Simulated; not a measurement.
# Sb4Ce4Te4, PBE: a self-consistent calculation at fixed positions

Program: an electronic-structure code (development build), plane waves with its own PAW datasets. The cell is strained, with displaced atoms. It was generated, and needn't be a real material.

## Input

Lengths are in Å, energies in eV and positions fractional. Keys for the starting density, mixing and convergence are left out.

```yaml
crystal:
  lattice:
    - [19.336855, 0.020757, -0.008293]
    - [0.004744, 4.389838, -0.021403]
    - [-0.001902, -0.021471, 4.459958]
  atoms:
    - { symbol: Sb, position: [0.496947, 0.680649, 0.302946] }
    - { symbol: Sb, position: [0.004875, 0.240504, 0.725721] }
    - { symbol: Sb, position: [0.995431, 0.708185, 0.245216] }
    - { symbol: Sb, position: [0.509063, 0.225037, 0.785757] }
    - { symbol: Ce, position: [0.36071, 0.257987, 0.252073] }
    - { symbol: Ce, position: [0.138286, 0.725442, 0.723044] }
    - { symbol: Ce, position: [0.875301, 0.243736, 0.233428] }
    - { symbol: Ce, position: [0.642885, 0.71922, 0.719857] }
    - { symbol: Te, position: [0.184697, 0.241972, 0.299753] }
    - { symbol: Te, position: [0.315732, 0.750742, 0.794016] }
    - { symbol: Te, position: [0.693198, 0.319129, 0.19965] }
    - { symbol: Te, position: [0.820694, 0.780638, 0.678062] }
kpoints:
  mp_grid: { grid: [1, 4, 4], shift: [0.5, 0.0, 0.5] }
magnetization:
  spin_polarized: false
scf:
  occupations: { method: fermi_dirac }
  lower_state_search: "off"
hamiltonian:
  pseudopotentials: { kind: paw }
  xc: pbe
basis:
  ecutwfc: 420
```

## Result

- Free energy: -80172.8434 eV per cell, -6681.0703 eV per atom (its zero depends on the PAW datasets)
- Energy extrapolated to zero smearing: -80172.3218 eV per cell
- Valence electrons: 172
- k-points at the start of the run: 8
- Spin: not polarised

Electrons near each atom are the smooth valence density's integral over a sphere (radii in Å: Sb 1.40, Ce 1.40, Te 1.40). The spheres may overlap, only waves up to 11 Å⁻¹ are summed, and the values aren't ionic charges.

| Atom | Electrons |
|---|---|
| Sb 1 | 13.08 |
| Sb 2 | 13.11 |
| Sb 3 | 13.12 |
| Sb 4 | 13.07 |
| Ce 5 | 9.26 |
| Ce 6 | 9.28 |
| Ce 7 | 9.30 |
| Ce 8 | 9.28 |
| Te 9 | 14.21 |
| Te 10 | 14.19 |
| Te 11 | 14.20 |
| Te 12 | 14.17 |

Long-wave Fourier components of the smooth valence density, as the integral over the cell of the density times exp(-iG·r), in electrons:

| h k l | d, Å | Re | Im |
|---|---|---|---|
| 1 0 0 | 19.337 | 2.30 | 0.14 |
| 2 0 0 | 9.668 | 8.81 | 1.03 |
| 3 0 0 | 6.446 | 0.78 | 1.94 |
| 4 0 0 | 4.834 | 14.3 | 1.61 |
| 0 0 1 | 4.460 | -6.57 | -0.50 |
| 0 1 0 | 4.390 | -10.1 | -0.59 |
| 1 0 -1 | 4.346 | -6.33 | 1.21 |
| 1 0 1 | 4.345 | -5.70 | -1.45 |
| 1 1 0 | 4.283 | 3.56 | -3.50 |
| 1 -1 0 | 4.279 | 5.13 | -2.44 |
| 2 0 -1 | 4.051 | 1.37 | 0.92 |
| 2 0 1 | 4.048 | -3.81 | 1.80 |
| 2 1 0 | 4.000 | -12.3 | 4.46 |
| 2 -1 0 | 3.994 | 6.92 | 7.98 |

This state isn't known to be the ground state. Spin polarisation was switched off, and a magnetic state may lie much lower.
